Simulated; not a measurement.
# ThPd2Ge2, HSE06: a self-consistent calculation at fixed positions

Program: an electronic-structure code (development build), plane waves with its own PAW datasets. The cell matches entry 1539345 of the Crystallography Open Database, at 1.025 times its volume per atom.

## Input

Lengths are in Å, energies in eV and positions fractional. Keys for the starting density, mixing and convergence are left out.

```yaml
crystal:
  lattice:
    - [0.0, 4.330208, 0.0]
    - [4.330208, 0.0, 0.0]
    - [2.165104, 2.165104, -5.093413]
  atoms:
    - { symbol: Th, position: [0.0, 0.0, 0.0] }
    - { symbol: Pd, position: [0.75, 0.25, 0.5] }
    - { symbol: Pd, position: [0.25, 0.75, 0.5] }
    - { symbol: Ge, position: [0.375, 0.375, 0.25] }
    - { symbol: Ge, position: [0.625, 0.625, 0.75] }
kpoints:
  mp_grid: { grid: [3, 3, 2], shift: [0, 0, 0] }
magnetization:
  spin_polarized: false
scf:
  occupations: { method: fermi_dirac }
hamiltonian:
  pseudopotentials: { kind: paw }
  xc: hse06
basis:
  ecutwfc: 420
```

## Result

The hybrid ran on the mesh above. Its free energy and density were then corrected to a 5×5×4 mesh, by adding the change that a PBE run showed between the two meshes.

- Free energy: -35783.0673 eV per cell, -7156.6135 eV per atom (its zero depends on the PAW datasets)
- Valence electrons: 76
- k-points at the start of the run: 8
- Spin: not polarised

Electrons near each atom are the smooth valence density's integral over a sphere (radii in Å: Th 1.40, Pd 1.40, Ge 1.40). The spheres may overlap, only waves up to 11 Å⁻¹ are summed, and the values aren't ionic charges.

| Atom | Electrons |
|---|---|
| Th 1 | 8.36 |
| Pd 2 | 17.56 |
| Pd 3 | 17.56 |
| Ge 4 | 13.20 |
| Ge 5 | 13.20 |

Long-wave Fourier components of the smooth valence density, as its integral over the cell times exp(-iG·r), in electrons:

| h k l | d, Å | Re | Im |
|---|---|---|---|
| 0 0 1 | 5.093 | -23.0 | 0.00 |
| 0 1 0 | 3.985 | -9.77 | 0.00 |
| 0 1 1 | 3.985 | -9.77 | 0.00 |
| 1 0 0 | 3.985 | -9.77 | 0.00 |
| 1 0 1 | 3.985 | -9.77 | 0.00 |
| 1 1 1 | 3.062 | -0.43 | 0.00 |
| 1 -1 0 | 3.062 | -0.44 | 0.00 |
| 0 1 2 | 2.672 | 15.5 | 0.00 |
| 0 1 -1 | 2.672 | 15.5 | 0.00 |
| 1 0 2 | 2.672 | 15.5 | 0.00 |
| 1 0 -1 | 2.672 | 15.5 | 0.00 |
| 1 1 0 | 2.624 | 23.4 | 0.00 |
| 1 1 2 | 2.624 | 23.4 | 0.00 |
| 1 -1 1 | 2.624 | 23.4 | 0.00 |

This state isn't known to be the ground state.
